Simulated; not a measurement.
# Ag2S4BiAl, a composed functional: a self-consistent calculation at fixed positions

Program: an electronic-structure code (development build), plane waves with its own PAW datasets. The cell is a crystal's, with a point defect. It was generated, and needn't be a real material.

## Input

Lengths are in Å, energies in eV and positions fractional. Keys for the starting density, mixing and convergence are left out.

```yaml
crystal:
  lattice:
    - [-0.032259, 6.089292, 0.041217]
    - [5.976105, -0.032259, -0.037815]
    - [3.00633, 2.991013, -5.381112]
  atoms:
    - { symbol: Ag, position: [0.000511, 0.007591, 0.001358] }
    - { symbol: Ag, position: [0.747381, 0.24034, 0.513783] }
    - { symbol: S, position: [0.376576, 0.409119, 0.741127] }
    - { symbol: S, position: [0.591159, 0.127385, 0.246952] }
    - { symbol: S, position: [0.862036, 0.83654, 0.755716] }
    - { symbol: S, position: [0.183441, 0.624145, 0.239032] }
    - { symbol: Bi, position: [0.494634, 0.494618, 0.999949] }
    - { symbol: Al, position: [0.236505, 0.765189, 0.509982] }
kpoints:
  mp_grid: { grid: [2, 2, 2], shift: [0, 0, 0] }
magnetization:
  spin_polarized: false
scf:
  occupations: { method: fermi_dirac }
hamiltonian:
  pseudopotentials: { kind: paw }
  xc: { preset: r2scan0, exx: 0.282 }
basis:
  ecutwfc: 500
```

## Result

The hybrid ran on the mesh above. Its free energy and density were then corrected to a 4×4×4 mesh, by adding the change that an r2SCAN run showed between the two meshes.

- Free energy: -31778.6070 eV per cell, -3972.3259 eV per atom (its zero depends on the PAW datasets)
- Valence electrons: 80
- k-points at the start of the run: 8
- Spin: not polarised

Electrons near each atom are the smooth valence density's integral over a sphere (radii in Å: Ag 1.40, S 1.32, Bi 1.40, Al 1.40). The spheres may overlap, only waves up to 11 Å⁻¹ are summed, and the values aren't ionic charges.

| Atom | Electrons |
|---|---|
| Ag 1 | 17.94 |
| Ag 2 | 17.95 |
| S 3 | 5.47 |
| S 4 | 5.49 |
| S 5 | 5.50 |
| S 6 | 5.48 |
| Bi 7 | 13.18 |
| Al 8 | 1.93 |

Long-wave Fourier components of the smooth valence density, as its integral over the cell times exp(-iG·r), in electrons:

| h k l | d, Å | Re | Im |
|---|---|---|---|
| 0 0 1 | 5.382 | 10.5 | 1.38 |
| 1 0 0 | 5.331 | 2.26 | 13.0 |
| 1 0 1 | 5.269 | 1.94 | -13.6 |
| 0 1 1 | 5.253 | 3.58 | 12.5 |
| 0 1 0 | 5.197 | 4.32 | -14.6 |
| 1 -1 0 | 4.287 | 9.66 | 1.92 |
| 1 1 1 | 4.242 | 9.27 | -0.74 |
| 1 -1 -1 | 3.384 | 36.1 | -11.0 |
| 1 1 0 | 3.333 | 36.5 | 13.0 |
| 1 1 2 | 3.331 | 36.8 | -14.0 |
| 1 -1 1 | 3.323 | 36.2 | 10.9 |
| 1 0 -1 | 3.110 | 7.59 | -13.8 |
| 0 1 2 | 3.093 | 4.31 | -13.9 |
| 1 0 2 | 3.073 | 7.62 | 12.9 |

This state isn't known to be the ground state.
